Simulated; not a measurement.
# Si24As8, a composed functional: a self-consistent calculation at fixed positions

Program: an electronic-structure code (development build), plane waves with its own PAW datasets. The cell is a crystal's, with a point defect. It was generated, and needn't be a real material.

## Input

Lengths are in Å, energies in eV and positions fractional. Keys for the starting density, mixing and convergence are left out.

```yaml
crystal:
  lattice:
    - [-0.099365, 8.178326, 8.271208]
    - [4.209385, -4.182346, 4.179104]
    - [4.111565, 4.083754, -4.179877]
  atoms:
    - { symbol: Si, position: [0.241978, 0.91205, 0.078968] }
    - { symbol: Si, position: [0.758924, 0.364937, 0.587836] }
    - { symbol: Si, position: [0.397774, 0.758107, 0.278368] }
    - { symbol: Si, position: [0.912973, 0.252482, 0.752988] }
    - { symbol: Si, position: [0.252669, 0.631582, 0.417897] }
    - { symbol: Si, position: [0.763615, 0.134857, 0.95026] }
    - { symbol: Si, position: [0.104298, 0.75258, 0.267608] }
    - { symbol: Si, position: [0.61185, 0.245108, 0.731094] }
    - { symbol: As, position: [0.187658, 0.344948, 0.998388] }
    - { symbol: Si, position: [0.67288, 0.834347, 0.504597] }
    - { symbol: Si, position: [0.327773, 0.504565, 0.85575] }
    - { symbol: Si, position: [0.819444, 0.993452, 0.323323] }
    - { symbol: Si, position: [0.325633, 0.156507, 0.498745] }
    - { symbol: Si, position: [0.830741, 0.694609, 0.027871] }
    - { symbol: Si, position: [0.191682, 0.095745, 0.69372] }
    - { symbol: Si, position: [0.653872, 0.515305, 0.191624] }
    - { symbol: Si, position: [0.066188, 0.229795, 0.368794] }
    - { symbol: Si, position: [0.561267, 0.725708, 0.916022] }
    - { symbol: Si, position: [0.06258, 0.573385, 0.709341] }
    - { symbol: Si, position: [0.620841, 0.070655, 0.211976] }
    - { symbol: Si, position: [0.401138, 0.24528, 0.088597] }
    - { symbol: Si, position: [0.941907, 0.737777, 0.562211] }
    - { symbol: Si, position: [0.43255, 0.934769, 0.751698] }
    - { symbol: Si, position: [0.924427, 0.450867, 0.2792] }
    - { symbol: Si, position: [0.270401, 0.275165, 0.255027] }
    - { symbol: As, position: [0.790897, 0.750278, 0.772502] }
    - { symbol: As, position: [0.997915, 0.957878, 0.505318] }
    - { symbol: As, position: [0.502287, 0.514743, 0.987899] }
    - { symbol: As, position: [0.2622, 0.722497, 0.745179] }
    - { symbol: As, position: [0.758432, 0.236122, 0.259014] }
    - { symbol: As, position: [0.999148, 0.444665, 0.019333] }
    - { symbol: As, position: [0.505665, 0.987733, 0.524153] }
kpoints:
  mp_grid: { grid: [2, 3, 3], shift: [0.0, 0.5, 0.0] }
magnetization:
  spin_polarized: false
scf:
  occupations: { method: fermi_dirac, width: 0.0126 }
  lower_state_search: "off"
hamiltonian:
  pseudopotentials: { kind: paw }
  xc: { exchange: slater, correlation: lda }
basis:
  ecutwfc: 420
```

## Result

- Free energy: -52763.9462 eV per cell, -1648.8733 eV per atom (its zero depends on the PAW datasets)
- Energy extrapolated to zero smearing: -52763.9400 eV per cell
- Valence electrons: 216
- k-points at the start of the run: 10
- Spin: not polarised

Electrons near each atom are the smooth valence density's integral over a sphere (radii in Å: Si 1.40, As 1.40). The spheres may overlap, only waves up to 11 Å⁻¹ are summed, and the values aren't ionic charges.

| Atom | Electrons |
|---|---|
| Si 1 | 3.23 |
| Si 2 | 3.57 |
| Si 3 | 3.42 |
| Si 4 | 3.56 |
| Si 5 | 3.70 |
| Si 6 | 3.58 |
| Si 7 | 3.48 |
| Si 8 | 3.43 |
| As 9 | 14.57 |
| Si 10 | 3.34 |
| Si 11 | 3.76 |
| Si 12 | 3.76 |
| Si 13 | 3.50 |
| Si 14 | 3.58 |
| Si 15 | 3.39 |
| Si 16 | 3.27 |
| Si 17 | 3.10 |
| Si 18 | 3.84 |
| Si 19 | 3.21 |
| Si 20 | 3.78 |
| Si 21 | 3.59 |
| Si 22 | 4.41 |
| Si 23 | 3.71 |
| Si 24 | 3.83 |
| Si 25 | 4.25 |
| As 26 | 14.55 |
| As 27 | 14.92 |
| As 28 | 15.05 |
| As 29 | 14.73 |
| As 30 | 15.46 |
| As 31 | 14.81 |
| As 32 | 15.00 |

Long-wave Fourier components of the smooth valence density, as its integral over the cell times exp(-iG·r), in electrons:

| h k l | d, Å | Re | Im |
|---|---|---|---|
| 1 0 0 | 11.630 | 7.86 | 1.06 |
| 0 1 0 | 6.845 | -6.73 | 1.67 |
| 0 0 1 | 6.737 | 10.6 | 10.1 |
| 1 -1 0 | 5.918 | -11.6 | 15.6 |
| 1 0 -1 | 5.882 | -13.6 | -5.87 |
| 1 1 0 | 5.880 | -3.83 | 4.82 |
| 0 1 -1 | 5.877 | -22.6 | -14.7 |
| 2 0 0 | 5.815 | -3.69 | 3.28 |
| 1 0 1 | 5.779 | 8.69 | -12.2 |
| 1 1 -1 | 5.270 | -8.62 | 4.60 |
| 1 -1 1 | 5.221 | 14.5 | 26.4 |
| 2 -1 0 | 4.448 | 15.0 | 1.43 |
| 2 0 -1 | 4.447 | -2.68 | -0.91 |
| 2 1 0 | 4.415 | -8.86 | 5.24 |

This state isn't known to be the ground state.
